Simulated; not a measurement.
# LaB6, r2SCANh: a self-consistent calculation at fixed positions

Program: an electronic-structure code (development build), plane waves with its own PAW datasets. The cell is strained, with displaced atoms. It was generated, and needn't be a real material.

## Input

Lengths are in Å, energies in eV and positions fractional. Keys for the starting density, mixing and convergence are left out.

```yaml
crystal:
  lattice:
    - [4.092533, 0.069722, 0.079768]
    - [0.069722, 4.026098, 0.040007]
    - [0.079768, 0.040007, 4.072655]
  atoms:
    - { symbol: La, position: [0.993577, 0.013377, 0.997661] }
    - { symbol: B, position: [0.226959, 0.507267, 0.480232] }
    - { symbol: B, position: [0.509167, 0.16288, 0.479013] }
    - { symbol: B, position: [0.79504, 0.539532, 0.477424] }
    - { symbol: B, position: [0.491694, 0.795541, 0.517525] }
    - { symbol: B, position: [0.511723, 0.510326, 0.209911] }
    - { symbol: B, position: [0.513818, 0.508316, 0.824901] }
kpoints:
  mp_grid: { grid: [3, 3, 3], shift: [0, 0, 0] }
magnetization:
  spin_polarized: false
scf:
  occupations: { method: fermi_dirac, width: 0.048 }
hamiltonian:
  pseudopotentials: { kind: paw }
  xc: r2scanh
basis:
  ecutwfc: 500
```

## Result

The hybrid ran on the mesh above. Its free energy and density were then corrected to a 5×5×5 mesh, by adding the change that an r2SCAN run showed between the two meshes.

- Free energy: -7206.3439 eV per cell, -1029.4777 eV per atom (its zero depends on the PAW datasets)
- Valence electrons: 29
- k-points at the start of the run: 14
- Spin: not polarised

Electrons near each atom are the smooth valence density's integral over a sphere (radii in Å: La 1.40, B 1.15). The spheres may overlap, only waves up to 11 Å⁻¹ are summed, and the values aren't ionic charges.

| Atom | Electrons |
|---|---|
| La 1 | 8.23 |
| B 2 | 3.75 |
| B 3 | 3.56 |
| B 4 | 3.67 |
| B 5 | 4.20 |
| B 6 | 4.07 |
| B 7 | 3.55 |

Long-wave Fourier components of the smooth valence density, as its integral over the cell times exp(-iG·r), in electrons:

| h k l | d, Å | Re | Im |
|---|---|---|---|
| 1 0 0 | 4.088 | -1.17 | 0.52 |
| 0 0 1 | 4.070 | -0.56 | -0.67 |
| 0 1 0 | 4.024 | -0.38 | 0.56 |
| 1 0 1 | 2.942 | 5.07 | 0.45 |
| 1 1 0 | 2.917 | 4.69 | -0.55 |
| 0 1 1 | 2.889 | 4.05 | -0.34 |
| 0 1 -1 | 2.835 | 4.27 | -1.36 |
| 1 0 -1 | 2.830 | 4.62 | 0.15 |
| 1 -1 0 | 2.821 | 4.60 | 0.58 |
| 1 1 1 | 2.419 | 4.85 | -0.17 |
| 1 -1 1 | 2.333 | 3.79 | 0.06 |
| 1 1 -1 | 2.326 | 3.94 | -0.17 |
| 1 -1 -1 | 2.304 | 4.03 | 0.12 |
| 2 0 0 | 2.044 | 2.81 | 0.09 |

This state isn't known to be the ground state.
